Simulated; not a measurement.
# O6Ba2MoMn, PBE: a self-consistent calculation at fixed positions

Program: an electronic-structure code (development build), plane waves with its own PAW datasets. The cell is disordered. It was generated, and needn't be a real material.

## Input

Lengths are in Å, energies in eV and positions fractional. Keys for the starting density, mixing and convergence are left out.

```yaml
crystal:
  lattice:
    - [5.078343, 0.276975, 1.033049]
    - [0.408936, 5.223245, 1.092953]
    - [0.556634, 0.20221, 5.588522]
  atoms:
    - { symbol: O, position: [0.249444, 0.485742, 0.968851] }
    - { symbol: O, position: [0.092692, 0.388231, 0.668999] }
    - { symbol: O, position: [0.04715, 0.365124, 0.303374] }
    - { symbol: O, position: [0.309988, 0.556327, 0.417686] }
    - { symbol: O, position: [0.164555, 0.676456, 0.180729] }
    - { symbol: O, position: [0.315695, 0.906093, 0.266748] }
    - { symbol: Ba, position: [0.61903, 0.239983, 0.663978] }
    - { symbol: Ba, position: [0.729929, 0.628258, 0.032622] }
    - { symbol: Mo, position: [0.043791, 0.081883, 0.019094] }
    - { symbol: Mn, position: [0.319753, 0.804457, 0.655254] }
kpoints:
  mp_grid: { grid: [4, 4, 4], shift: [0.5, 0.0, 0.0] }
magnetization:
  spin_polarized: false
scf:
  occupations: { method: fermi_dirac }
  lower_state_search: "off"
hamiltonian:
  pseudopotentials: { kind: paw }
  xc: pbe
basis:
  ecutwfc: 420
```

## Result

- Free energy: -24139.0373 eV per cell, -2413.9037 eV per atom (its zero depends on the PAW datasets)
- Energy extrapolated to zero smearing: -24138.8449 eV per cell
- Valence electrons: 85
- k-points at the start of the run: 32
- Spin: not polarised

Electrons near each atom are the smooth valence density's integral over a sphere (radii in Å: O 0.95, Ba 1.40, Mo 1.40, Mn 1.40). The spheres may overlap, only waves up to 11 Å⁻¹ are summed, and the values aren't ionic charges.

| Atom | Electrons |
|---|---|
| O 1 | 5.57 |
| O 2 | 5.53 |
| O 3 | 5.50 |
| O 4 | 5.55 |
| O 5 | 5.55 |
| O 6 | 5.54 |
| Ba 7 | 7.54 |
| Ba 8 | 7.57 |
| Mo 9 | 12.51 |
| Mn 10 | 14.41 |

Long-wave Fourier components of the smooth valence density, as its integral over the cell times exp(-iG·r), in electrons:

| h k l | d, Å | Re | Im |
|---|---|---|---|
| 0 0 1 | 5.249 | 4.88 | 1.71 |
| 0 1 0 | 5.161 | -6.10 | 6.45 |
| 1 0 0 | 4.930 | 7.76 | -28.1 |
| 1 0 1 | 4.197 | 11.0 | -2.44 |
| 0 1 1 | 4.136 | 5.68 | 0.32 |
| 1 1 0 | 3.762 | 11.9 | -10.5 |
| 1 1 1 | 3.755 | -1.43 | 1.66 |
| 1 -1 0 | 3.396 | -13.6 | 12.8 |
| 0 1 -1 | 3.348 | 1.75 | -4.58 |
| 1 0 -1 | 3.192 | 11.9 | 12.4 |
| 1 -1 1 | 2.915 | 16.4 | -6.13 |
| 1 -1 -1 | 2.792 | 16.2 | 1.38 |
| 1 1 -1 | 2.644 | -1.37 | -2.52 |
| 1 1 2 | 2.638 | -2.62 | -2.35 |

This state isn't known to be the ground state.
